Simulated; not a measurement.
# V2O4, PBE +U: a self-consistent calculation at fixed positions

Program: an electronic-structure code (development build), plane waves with its own PAW datasets. The cell is a known structure type with other elements put in, at an estimated volume. It was generated, and needn't be a real material.

## Input

Lengths are in Å, energies in eV and positions fractional. Keys for the starting density, mixing and convergence are left out.

```yaml
crystal:
  lattice:
    - [4.63623666, 0.0, 0.0]
    - [0.0, 4.63623666, 0.0]
    - [0.0, 0.0, 3.04763794]
  atoms:
    - { symbol: V, position: [0.0, 0.0, 0.0], spin: 1.0 }
    - { symbol: V, position: [0.5, 0.5, 0.5], spin: 1.0 }
    - { symbol: O, position: [0.304, 0.304, 0.0] }
    - { symbol: O, position: [0.696, 0.696, 0.0] }
    - { symbol: O, position: [0.804, 0.196, 0.5] }
    - { symbol: O, position: [0.196, 0.804, 0.5] }
kpoints:
  mp_grid: { grid: [4, 4, 6], shift: [0.0, 0.0, 0.0] }
magnetization:
  spin_polarized: true
scf:
  occupations: { method: fermi_dirac, width: 0.0661 }
hamiltonian:
  pseudopotentials: { kind: paw }
  xc: pbe
  hubbard:
    projectors: all-electron-ortho-atomic
    sites: [{ species: V, l: d, u_eff: 4.85 }]
basis:
  ecutwfc: 420
```

## Result

- Free energy: -8090.3230 eV per cell, -1348.3872 eV per atom (its zero depends on the PAW datasets)
- Energy extrapolated to zero smearing: -8090.3230 eV per cell
- Valence electrons: 50
- k-points at the start of the run: 24
- Spin: collinear
- Total spin moment of the cell: about 2.0 μB

Electrons near each atom are the smooth valence density's integral over a sphere (radii in Å: V 1.40, O 0.95). The spheres may overlap, only waves up to 11 Å⁻¹ are summed, and the values aren't ionic charges. The spin moments are the program's own, from other spheres that don't overlap.

| Atom | Electrons | Spin moment, μB |
|---|---|---|
| V 1 | 12.66 | 0.94 |
| V 2 | 12.66 | 0.94 |
| O 3 | 5.71 | -0.09 |
| O 4 | 5.71 | -0.09 |
| O 5 | 5.71 | -0.09 |
| O 6 | 5.71 | -0.09 |

Long-wave Fourier components of the smooth valence density, as its integral over the cell times exp(-iG·r), in electrons:

| h k l | d, Å | Re | Im |
|---|---|---|---|
| 1 1 0 | 3.278 | 19.2 | 0.00 |
| 1 -1 0 | 3.278 | 19.2 | 0.00 |
| 0 1 1 | 2.547 | 8.94 | 0.00 |
| 0 1 -1 | 2.547 | 8.94 | 0.00 |
| 1 0 1 | 2.547 | 8.94 | 0.00 |
| 1 0 -1 | 2.547 | 8.94 | 0.00 |
| 0 2 0 | 2.318 | 1.97 | 0.00 |
| 2 0 0 | 2.318 | 1.97 | 0.00 |
| 1 1 1 | 2.232 | -12.3 | 0.00 |
| 1 1 -1 | 2.232 | -12.3 | 0.00 |
| 1 -1 1 | 2.232 | 12.3 | 0.00 |
| 1 -1 -1 | 2.232 | 12.3 | 0.00 |
| 1 2 0 | 2.073 | 7.70 | 0.00 |
| 1 -2 0 | 2.073 | -7.70 | 0.00 |

This state isn't known to be the ground state.
